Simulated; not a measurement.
# As2Ni2Co2, r2SCAN: a self-consistent calculation at fixed positions

Program: an electronic-structure code (development build), plane waves with its own PAW datasets. The cell is a known structure type with other elements put in, at an estimated volume. It was generated, and needn't be a real material.

## Input

Lengths are in Å, energies in eV and positions fractional. Keys for the starting density, mixing and convergence are left out.

```yaml
crystal:
  lattice:
    - [1.973567, 3.418314, 0.0]
    - [-1.973567, 3.418314, 0.0]
    - [0.0, 0.0, 4.989484]
  atoms:
    - { symbol: As, position: [0.3333, 0.3334, 0.25] }
    - { symbol: As, position: [0.6666, 0.6667, 0.75] }
    - { symbol: Ni, position: [0.3333, 0.3334, 0.75] }
    - { symbol: Ni, position: [0.6666, 0.6667, 0.25] }
    - { symbol: Co, position: [0.0, 0.0, 0.0] }
    - { symbol: Co, position: [0.0, 0.0, 0.5] }
kpoints:
  mp_grid: { grid: [5, 5, 4], shift: [0.0, 0.0, 0.5] }
magnetization:
  spin_polarized: false
scf:
  occupations: { method: fermi_dirac }
  lower_state_search: "off"
hamiltonian:
  pseudopotentials: { kind: paw }
  xc: r2scan
basis:
  ecutwfc: 500
```

## Result

- Free energy: -31682.1898 eV per cell, -5280.3650 eV per atom (its zero depends on the PAW datasets)
- Energy extrapolated to zero smearing: -31682.0891 eV per cell
- Valence electrons: 100
- k-points at the start of the run: 18
- Spin: not polarised

Electrons near each atom are the smooth valence density's integral over a sphere (radii in Å: As 1.40, Ni 1.38, Co 1.39). The spheres may overlap, only waves up to 11 Å⁻¹ are summed, and the values aren't ionic charges.

| Atom | Electrons |
|---|---|
| As 1 | 14.66 |
| As 2 | 14.66 |
| Ni 3 | 18.34 |
| Ni 4 | 18.34 |
| Co 5 | 17.02 |
| Co 6 | 17.02 |

Long-wave Fourier components of the smooth valence density, as its integral over the cell times exp(-iG·r), in electrons:

| h k l | d, Å | Re | Im |
|---|---|---|---|
| 1 0 0 | 3.418 | 1.61 | -0.01 |
| 0 1 0 | 3.418 | 1.61 | 0.01 |
| 1 1 0 | 3.418 | 1.62 | 0.00 |
| 0 1 1 | 2.820 | 6.30 | 0.00 |
| 0 1 -1 | 2.820 | -6.30 | 0.00 |
| 1 0 1 | 2.820 | 6.30 | 0.00 |
| 1 0 -1 | 2.820 | -6.30 | 0.00 |
| 1 1 1 | 2.820 | -6.30 | 0.00 |
| 1 1 -1 | 2.820 | 6.30 | 0.00 |
| 0 0 2 | 2.495 | -19.5 | 0.00 |
| 0 1 2 | 2.015 | 37.1 | -0.01 |
| 0 1 -2 | 2.015 | 37.1 | -0.01 |
| 1 0 2 | 2.015 | 37.1 | 0.01 |
| 1 0 -2 | 2.015 | 37.1 | 0.01 |

This state isn't known to be the ground state.
